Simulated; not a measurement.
# Pb16Sr8N16, PBE: a self-consistent calculation at fixed positions

Program: an electronic-structure code (development build), plane waves with its own PAW datasets. The cell is a slab in vacuum. It was generated, and needn't be a real material.

## Input

Lengths are in Å, energies in eV and positions fractional. Keys for the starting density, mixing and convergence are left out.

```yaml
crystal:
  lattice:
    - [6.373618, 0.0, 0.0]
    - [1.29503, 3.95726, 0.0]
    - [0.0, 0.0, 43.429178]
  atoms:
    - { symbol: Pb, position: [0.425262, 0.313796, 0.046824] }
    - { symbol: Pb, position: [0.75701, 0.180786, 0.145427] }
    - { symbol: Pb, position: [0.102754, 0.035564, 0.24202] }
    - { symbol: Pb, position: [0.444018, 0.897293, 0.336893] }
    - { symbol: Pb, position: [0.767969, 0.790469, 0.435134] }
    - { symbol: Pb, position: [0.13328, 0.611963, 0.528912] }
    - { symbol: Pb, position: [0.458662, 0.505616, 0.629017] }
    - { symbol: Pb, position: [0.7798, 0.365309, 0.72226] }
    - { symbol: Pb, position: [0.010231, 0.526542, 0.075043] }
    - { symbol: Pb, position: [0.35284, 0.353261, 0.169019] }
    - { symbol: Pb, position: [0.686078, 0.258884, 0.265006] }
    - { symbol: Pb, position: [0.041781, 0.118723, 0.36299] }
    - { symbol: Pb, position: [0.368942, 0.956788, 0.459708] }
    - { symbol: Pb, position: [0.715323, 0.853468, 0.555237] }
    - { symbol: Pb, position: [0.046932, 0.72306, 0.650151] }
    - { symbol: Pb, position: [0.385919, 0.560893, 0.747377] }
    - { symbol: Sr, position: [0.04295, 0.989099, 0.012583] }
    - { symbol: Sr, position: [0.382472, 0.8581, 0.109134] }
    - { symbol: Sr, position: [0.724431, 0.699957, 0.204643] }
    - { symbol: Sr, position: [0.058911, 0.573762, 0.301454] }
    - { symbol: Sr, position: [0.403631, 0.444522, 0.399253] }
    - { symbol: Sr, position: [0.74889, 0.302528, 0.493217] }
    - { symbol: Sr, position: [0.072493, 0.172596, 0.59053] }
    - { symbol: Sr, position: [0.417838, 0.038843, 0.688342] }
    - { symbol: "N", position: [0.634236, 0.691507, 0.035822] }
    - { symbol: "N", position: [0.970755, 0.561376, 0.132224] }
    - { symbol: "N", position: [0.308303, 0.414893, 0.229161] }
    - { symbol: "N", position: [0.644906, 0.289779, 0.325348] }
    - { symbol: "N", position: [0.983381, 0.167874, 0.42093] }
    - { symbol: "N", position: [0.313769, 0.008096, 0.518797] }
    - { symbol: "N", position: [0.67537, 0.869573, 0.614792] }
    - { symbol: "N", position: [0.01649, 0.744365, 0.710428] }
    - { symbol: "N", position: [0.793553, 0.12167, 0.085223] }
    - { symbol: "N", position: [0.134546, 0.995665, 0.180504] }
    - { symbol: "N", position: [0.48988, 0.853544, 0.278886] }
    - { symbol: "N", position: [0.828803, 0.697479, 0.373012] }
    - { symbol: "N", position: [0.156738, 0.57506, 0.469204] }
    - { symbol: "N", position: [0.507205, 0.449843, 0.566369] }
    - { symbol: "N", position: [0.835592, 0.301081, 0.662398] }
    - { symbol: "N", position: [0.176882, 0.189452, 0.759164] }
kpoints:
  mp_grid: { grid: [3, 5, 1], shift: [0.5, 0.0, 0.0] }
magnetization:
  spin_polarized: false
scf:
  occupations: { method: fermi_dirac }
  lower_state_search: "off"
hamiltonian:
  pseudopotentials: { kind: paw }
  xc: pbe
basis:
  ecutwfc: 420
```

## Result

- Free energy: -224960.2087 eV per cell, -5624.0052 eV per atom (its zero depends on the PAW datasets)
- Energy extrapolated to zero smearing: -224959.7425 eV per cell
- Valence electrons: 384
- k-points at the start of the run: 8
- Spin: not polarised

Electrons near each atom are the smooth valence density's integral over a sphere (radii in Å: Pb 1.40, Sr 1.40, N 1.02). The spheres may overlap, only waves up to 11 Å⁻¹ are summed, and the values aren't ionic charges.

| Atom | Electrons |
|---|---|
| Pb 1 | 12.07 |
| Pb 2 | 12.11 |
| Pb 3 | 12.09 |
| Pb 4 | 12.10 |
| Pb 5 | 12.12 |
| Pb 6 | 12.10 |
| Pb 7 | 12.09 |
| Pb 8 | 12.03 |
| Pb 9 | 12.07 |
| Pb 10 | 12.11 |
| Pb 11 | 12.09 |
| Pb 12 | 12.11 |
| Pb 13 | 12.12 |
| Pb 14 | 12.07 |
| Pb 15 | 12.11 |
| Pb 16 | 12.07 |
| Sr 17 | 7.96 |
| Sr 18 | 8.03 |
| Sr 19 | 8.03 |
| Sr 20 | 8.03 |
| Sr 21 | 8.03 |
| Sr 22 | 8.04 |
| Sr 23 | 8.03 |
| Sr 24 | 8.05 |
| N 25 | 4.40 |
| N 26 | 4.46 |
| N 27 | 4.45 |
| N 28 | 4.44 |
| N 29 | 4.43 |
| N 30 | 4.49 |
| N 31 | 4.44 |
| N 32 | 4.39 |
| N 33 | 4.43 |
| N 34 | 4.44 |
| N 35 | 4.46 |
| N 36 | 4.42 |
| N 37 | 4.46 |
| N 38 | 4.43 |
| N 39 | 4.45 |
| N 40 | 4.34 |

Long-wave Fourier components of the smooth valence density, as its integral over the cell times exp(-iG·r), in electrons:

| h k l | d, Å | Re | Im |
|---|---|---|---|
| 0 0 1 | 43.429 | -79.8 | -67.5 |
| 0 0 2 | 21.715 | -13.0 | -77.7 |
| 0 0 3 | 14.476 | 21.8 | -38.4 |
| 0 0 4 | 10.857 | 10.3 | -1.90 |
| 0 0 5 | 8.686 | -15.1 | -5.82 |
| 0 0 6 | 7.238 | -11.3 | -19.6 |
| 0 0 7 | 6.204 | 3.12 | -24.2 |
| 1 0 0 | 6.058 | -0.30 | -5.78 |
| 1 0 1 | 5.999 | 5.89 | -4.43 |
| 1 0 -1 | 5.999 | -1.17 | -0.22 |
| 1 0 2 | 5.835 | 8.74 | -0.66 |
| 1 0 -2 | 5.835 | 3.15 | 3.07 |
| 1 0 3 | 5.588 | -1.85 | 2.79 |
| 1 0 -3 | 5.588 | 6.03 | 3.45 |

This state isn't known to be the ground state.
